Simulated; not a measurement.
# Pd4Ca2, LDA: a self-consistent calculation at fixed positions

Program: an electronic-structure code (development build), plane waves with its own PAW datasets. The cell is strained, with displaced atoms. It was generated, and needn't be a real material.

## Input

Lengths are in Å, energies in eV and positions fractional. Keys for the starting density, mixing and convergence are left out.

```yaml
crystal:
  lattice:
    - [-2.042195, 2.101534, 4.847551]
    - [4.133724, 0.005607, 0.01878]
    - [2.053409, 6.274973, -4.830009]
  atoms:
    - { symbol: Pd, position: [0.09958, 0.23202, 0.626585] }
    - { symbol: Pd, position: [0.627683, 0.228042, 0.126647] }
    - { symbol: Pd, position: [0.384529, 0.754329, 0.890444] }
    - { symbol: Pd, position: [0.859224, 0.741839, 0.358768] }
    - { symbol: Ca, position: [0.009687, 0.995854, 0.996727] }
    - { symbol: Ca, position: [0.515268, 0.020704, 0.499079] }
kpoints:
  mp_grid: { grid: [4, 5, 3], shift: [0.5, 0.5, 0.0] }
magnetization:
  spin_polarized: false
scf:
  occupations: { method: fermi_dirac }
  lower_state_search: "off"
hamiltonian:
  pseudopotentials: { kind: paw }
  xc: lda
basis:
  ecutwfc: 420
```

## Result

- Free energy: -30922.9610 eV per cell, -5153.8268 eV per atom (its zero depends on the PAW datasets)
- Energy extrapolated to zero smearing: -30922.9062 eV per cell
- Valence electrons: 92
- k-points at the start of the run: 30
- Spin: not polarised

Electrons near each atom are the smooth valence density's integral over a sphere (radii in Å: Pd 1.40, Ca 1.40). The spheres may overlap, only waves up to 11 Å⁻¹ are summed, and the values aren't ionic charges.

| Atom | Electrons |
|---|---|
| Pd 1 | 17.03 |
| Pd 2 | 17.09 |
| Pd 3 | 17.06 |
| Pd 4 | 17.07 |
| Ca 5 | 8.36 |
| Ca 6 | 8.34 |

Long-wave Fourier components of the smooth valence density, as its integral over the cell times exp(-iG·r), in electrons:

| h k l | d, Å | Re | Im |
|---|---|---|---|
| 0 0 1 | 7.679 | 2.37 | -2.23 |
| 1 0 0 | 5.131 | 0.07 | 4.03 |
| 1 0 -1 | 4.852 | -45.5 | -4.42 |
| 1 0 1 | 3.851 | 12.2 | -0.59 |
| 0 0 2 | 3.840 | 12.6 | -0.18 |
| 0 1 0 | 3.815 | 16.3 | -0.50 |
| 1 -1 -1 | 3.791 | 11.8 | -0.41 |
| 0 1 1 | 3.651 | 2.88 | 3.57 |
| 1 -1 0 | 3.633 | -1.06 | 1.99 |
| 1 0 -2 | 3.517 | -3.90 | -0.69 |
| 0 1 -1 | 3.223 | -0.82 | 2.11 |
| 1 -1 -2 | 3.205 | -4.60 | 0.17 |
| 0 1 2 | 2.946 | -34.0 | -3.07 |
| 1 -1 1 | 2.938 | -34.3 | 1.08 |

This state isn't known to be the ground state.
